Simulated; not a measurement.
# Sc2Cd6, a composed functional: a self-consistent calculation at fixed positions

Program: an electronic-structure code (development build), plane waves with its own PAW datasets. The cell is strained, with displaced atoms. It was generated, and needn't be a real material.

## Input

Lengths are in Å, energies in eV and positions fractional. Keys for the starting density, mixing and convergence are left out.

```yaml
crystal:
  lattice:
    - [3.202245, 5.472939, -0.055802]
    - [-3.151957, 5.443905, -0.104027]
    - [0.036973, -0.070746, 5.008935]
  atoms:
    - { symbol: Sc, position: [0.318745, 0.350926, 0.263245] }
    - { symbol: Sc, position: [0.664215, 0.669741, 0.729334] }
    - { symbol: Cd, position: [0.835953, 0.855758, 0.235332] }
    - { symbol: Cd, position: [0.170439, 0.682243, 0.80548] }
    - { symbol: Cd, position: [0.36473, 0.809216, 0.25706] }
    - { symbol: Cd, position: [0.164858, 0.156297, 0.780968] }
    - { symbol: Cd, position: [0.828844, 0.332421, 0.248535] }
    - { symbol: Cd, position: [0.644467, 0.197423, 0.773739] }
kpoints:
  mp_grid: { grid: [3, 4, 4], shift: [0.0, 0.5, 0.0] }
magnetization:
  spin_polarized: false
scf:
  occupations: { method: fermi_dirac }
  lower_state_search: "off"
hamiltonian:
  pseudopotentials: { kind: paw }
  xc: { exchange: rpbe, correlation: lyp }
basis:
  ecutwfc: 420
```

## Result

- Free energy: -53839.3522 eV per cell, -6729.9190 eV per atom (its zero depends on the PAW datasets)
- Energy extrapolated to zero smearing: -53839.2708 eV per cell
- Valence electrons: 142
- k-points at the start of the run: 24
- Spin: not polarised

Electrons near each atom are the smooth valence density's integral over a sphere (radii in Å: Sc 1.40, Cd 1.40). The spheres may overlap, only waves up to 11 Å⁻¹ are summed, and the values aren't ionic charges.

| Atom | Electrons |
|---|---|
| Sc 1 | 9.45 |
| Sc 2 | 9.46 |
| Cd 3 | 18.81 |
| Cd 4 | 18.86 |
| Cd 5 | 18.86 |
| Cd 6 | 18.80 |
| Cd 7 | 18.84 |
| Cd 8 | 18.83 |

Long-wave Fourier components of the smooth valence density, as its integral over the cell times exp(-iG·r), in electrons:

| h k l | d, Å | Re | Im |
|---|---|---|---|
| 1 0 0 | 5.513 | 3.90 | 0.18 |
| 0 1 0 | 5.468 | 6.95 | 0.34 |
| 1 1 0 | 5.457 | 14.7 | -1.09 |
| 0 0 1 | 5.007 | 10.8 | -1.50 |
| 0 1 -1 | 3.744 | -12.6 | -0.63 |
| 1 1 -1 | 3.743 | 13.2 | 4.92 |
| 1 0 -1 | 3.709 | -11.0 | -3.30 |
| 1 0 1 | 3.704 | 20.2 | -4.25 |
| 0 1 1 | 3.643 | 15.7 | 0.88 |
| 1 1 1 | 3.637 | -6.95 | 6.08 |
| 1 -1 0 | 3.177 | -13.5 | 1.40 |
| 2 1 0 | 3.170 | -14.4 | 2.77 |
| 1 2 0 | 3.144 | -14.3 | 1.68 |
| 2 0 0 | 2.757 | -37.0 | -0.43 |

This state isn't known to be the ground state.
